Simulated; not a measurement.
# F6ClB, a composed functional: a self-consistent calculation at fixed positions

Program: an electronic-structure code (development build), plane waves with its own PAW datasets. The cell is disordered. It was generated, and needn't be a real material.

## Input

Lengths are in Å, energies in eV and positions fractional. Keys for the starting density, mixing and convergence are left out.

```yaml
crystal:
  lattice:
    - [4.553529, -0.148489, 0.468906]
    - [-0.707318, 5.17664, -0.777596]
    - [0.173948, 0.60177, 4.636014]
  atoms:
    - { symbol: F, position: [0.563621, 0.564916, 0.147123] }
    - { symbol: F, position: [0.308558, 0.252576, 0.44546] }
    - { symbol: F, position: [0.3479, 0.746417, 0.538829] }
    - { symbol: F, position: [0.86615, 0.672388, 0.734621] }
    - { symbol: F, position: [0.958589, 0.459951, 0.321105] }
    - { symbol: F, position: [0.199051, 0.437077, 0.873609] }
    - { symbol: Cl, position: [0.715261, 0.131628, 0.739957] }
    - { symbol: B, position: [0.983143, 0.92722, 0.184339] }
kpoints:
  mp_grid: { grid: [4, 4, 4], shift: [0.0, 0.0, 0.0] }
magnetization:
  spin_polarized: false
scf:
  occupations: { method: fermi_dirac, width: 0.0573 }
  lower_state_search: "off"
hamiltonian:
  pseudopotentials: { kind: paw }
  xc: { exchange: { b88: 0.49, slater: 0.51 }, correlation: lyp }
basis:
  ecutwfc: 420
```

## Result

- Free energy: -5969.5069 eV per cell, -746.1884 eV per atom (its zero depends on the PAW datasets)
- Energy extrapolated to zero smearing: -5969.4251 eV per cell
- Valence electrons: 52
- k-points at the start of the run: 36
- Spin: not polarised

Electrons near each atom are the smooth valence density's integral over a sphere (radii in Å: F 0.96, Cl 1.28, B 1.15). The spheres may overlap, only waves up to 11 Å⁻¹ are summed, and the values aren't ionic charges.

| Atom | Electrons |
|---|---|
| F 1 | 6.33 |
| F 2 | 6.36 |
| F 3 | 6.35 |
| F 4 | 6.36 |
| F 5 | 6.35 |
| F 6 | 6.32 |
| Cl 7 | 5.66 |
| B 8 | 1.60 |

Long-wave Fourier components of the smooth valence density, as the integral over the cell of the density times exp(-iG·r), in electrons:

| h k l | d, Å | Re | Im |
|---|---|---|---|
| 0 1 0 | 5.196 | -15.9 | 1.03 |
| 0 0 1 | 4.636 | -6.77 | 2.87 |
| 1 0 0 | 4.466 | 1.12 | -3.17 |
| 1 -1 0 | 3.732 | 0.92 | 3.46 |
| 0 1 -1 | 3.460 | -0.82 | -4.22 |
| 0 1 1 | 3.458 | -6.64 | 4.58 |
| 1 0 1 | 3.452 | -0.62 | 8.10 |
| 1 1 0 | 3.123 | -7.46 | 1.19 |
| 1 -1 1 | 3.078 | 3.43 | -1.08 |
| 1 0 -1 | 3.023 | 2.08 | 3.20 |
| 1 -1 -1 | 2.761 | 7.15 | 5.72 |
| 1 1 1 | 2.708 | -7.04 | 0.04 |
| 0 2 0 | 2.598 | -1.30 | -3.97 |
| 1 1 -1 | 2.486 | 11.3 | 4.70 |

This state isn't known to be the ground state.
